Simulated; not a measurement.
# GaNi2Sn2, a composed functional: a self-consistent calculation at fixed positions

Program: an electronic-structure code (development build), plane waves with its own PAW datasets. The cell is a known structure type with other elements put in, then strained and with its atoms displaced. It was generated, and needn't be a real material.

## Input

Lengths are in Å, energies in eV and positions fractional. Keys for the starting density, mixing and convergence are left out.

```yaml
crystal:
  lattice:
    - [0.034506, 4.115663, -0.009799]
    - [4.220284, 0.034506, -0.020715]
    - [2.151195, 2.086342, -4.974771]
  atoms:
    - { symbol: Ga, position: [0.979372, 0.993782, 0.012628] }
    - { symbol: Ni, position: [0.766269, 0.260578, 0.500264] }
    - { symbol: Ni, position: [0.245172, 0.759708, 0.511549] }
    - { symbol: Sn, position: [0.381628, 0.385859, 0.241375] }
    - { symbol: Sn, position: [0.602723, 0.614818, 0.775726] }
kpoints:
  mp_grid: { grid: [3, 3, 2], shift: [0, 0, 0] }
magnetization:
  spin_polarized: false
scf:
  occupations: { method: fermi_dirac }
hamiltonian:
  pseudopotentials: { kind: paw }
  xc:
    exchange: pbe
    correlation: pbe
    exx: [{ coeff: 0.344, omega: 0.569 }, { coeff: 0.074 }]
basis:
  ecutwfc: 420
```

## Result

The hybrid ran on the mesh above. Its free energy and density were then corrected to a 5×5×4 mesh, by adding the change that a PBE run showed between the two meshes.

- Free energy: -27514.5948 eV per cell, -5502.9190 eV per atom (its zero depends on the PAW datasets)
- Valence electrons: 77
- k-points at the start of the run: 10
- Spin: not polarised

Electrons near each atom are the smooth valence density's integral over a sphere (radii in Å: Ga 1.40, Ni 1.38, Sn 1.40). The spheres may overlap, only waves up to 11 Å⁻¹ are summed, and the values aren't ionic charges.

| Atom | Electrons |
|---|---|
| Ga 1 | 11.74 |
| Ni 2 | 17.89 |
| Ni 3 | 17.89 |
| Sn 4 | 12.80 |
| Sn 5 | 12.77 |

Long-wave Fourier components of the smooth valence density, as its integral over the cell times exp(-iG·r), in electrons:

| h k l | d, Å | Re | Im |
|---|---|---|---|
| 0 0 1 | 4.959 | -18.9 | 0.19 |
| 0 1 1 | 3.897 | -5.27 | 0.50 |
| 0 1 0 | 3.869 | -4.67 | 0.43 |
| 1 0 1 | 3.807 | -4.78 | 0.64 |
| 1 0 0 | 3.795 | -2.84 | 0.50 |
| 1 1 1 | 2.971 | -1.89 | 4.43 |
| 1 -1 0 | 2.922 | -2.19 | 0.88 |
| 0 1 2 | 2.615 | 18.4 | -2.15 |
| 0 1 -1 | 2.590 | 17.3 | 1.37 |
| 1 0 2 | 2.583 | 16.7 | -0.72 |
| 1 0 -1 | 2.572 | 13.2 | 2.51 |
| 1 1 2 | 2.560 | 33.9 | -4.35 |
| 1 1 0 | 2.537 | 35.1 | -1.04 |
| 1 -1 -1 | 2.521 | 34.7 | 3.17 |

This state isn't known to be the ground state.
